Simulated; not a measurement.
# B4Er2C3, LDA: a self-consistent calculation at fixed positions

Program: an electronic-structure code (development build), plane waves with its own PAW datasets. The cell is a crystal's, with a point defect. It was generated, and needn't be a real material.

## Input

Lengths are in Å, energies in eV and positions fractional. Keys for the starting density, mixing and convergence are left out.

```yaml
crystal:
  lattice:
    - [5.362208, 0.12168, 0.067506]
    - [0.12168, 5.310443, 0.013006]
    - [0.044386, 0.008552, 3.4724]
  atoms:
    - { symbol: B, position: [0.366461, 0.854078, 0.495608] }
    - { symbol: B, position: [0.132724, 0.358173, 0.510432] }
    - { symbol: B, position: [0.638765, 0.146831, 0.502237] }
    - { symbol: B, position: [0.869034, 0.644106, 0.503849] }
    - { symbol: Er, position: [0.001839, 0.003419, 0.004682] }
    - { symbol: Er, position: [0.498024, 0.500114, 0.011964] }
    - { symbol: C, position: [0.1575, 0.649388, 0.506021] }
    - { symbol: C, position: [0.83287, 0.333801, 0.49082] }
    - { symbol: C, position: [0.662888, 0.833175, 0.512172] }
kpoints:
  mp_grid: { grid: [4, 4, 5], shift: [0.5, 0.5, 0.5] }
magnetization:
  spin_polarized: false
scf:
  occupations: { method: fermi_dirac }
  lower_state_search: "off"
hamiltonian:
  pseudopotentials: { kind: paw }
  xc: lda
basis:
  ecutwfc: 420
```

## Result

- Free energy: -25052.9295 eV per cell, -2783.6588 eV per atom (its zero depends on the PAW datasets)
- Energy extrapolated to zero smearing: -25052.4417 eV per cell
- Valence electrons: 68
- k-points at the start of the run: 40
- Spin: not polarised

Electrons near each atom are the smooth valence density's integral over a sphere (radii in Å: B 1.15, Er 1.40, C 1.06). The spheres may overlap, only waves up to 11 Å⁻¹ are summed, and the values aren't ionic charges.

| Atom | Electrons |
|---|---|
| B 1 | 3.24 |
| B 2 | 3.24 |
| B 3 | 3.36 |
| B 4 | 3.91 |
| Er 5 | 20.20 |
| Er 6 | 20.21 |
| C 7 | 4.29 |
| C 8 | 4.27 |
| C 9 | 4.28 |

Long-wave Fourier components of the smooth valence density, as its integral over the cell times exp(-iG·r), in electrons:

| h k l | d, Å | Re | Im |
|---|---|---|---|
| 1 0 0 | 5.357 | 1.88 | 2.58 |
| 0 1 0 | 5.306 | -2.10 | 2.35 |
| 1 1 0 | 3.859 | 30.1 | -0.19 |
| 1 -1 0 | 3.687 | 25.5 | 3.09 |
| 0 0 1 | 3.471 | 17.0 | -1.40 |
| 1 0 1 | 2.947 | -1.24 | -1.87 |
| 0 1 1 | 2.910 | 1.20 | -1.53 |
| 0 1 -1 | 2.900 | 1.72 | -2.88 |
| 1 0 -1 | 2.880 | -1.25 | -3.08 |
| 2 0 0 | 2.678 | 23.3 | -1.94 |
| 0 2 0 | 2.653 | 22.7 | 0.97 |
| 1 1 1 | 2.608 | 28.0 | -2.09 |
| 1 1 -1 | 2.554 | 27.9 | 1.21 |
| 1 -1 1 | 2.546 | 30.3 | -2.70 |

This state isn't known to be the ground state.
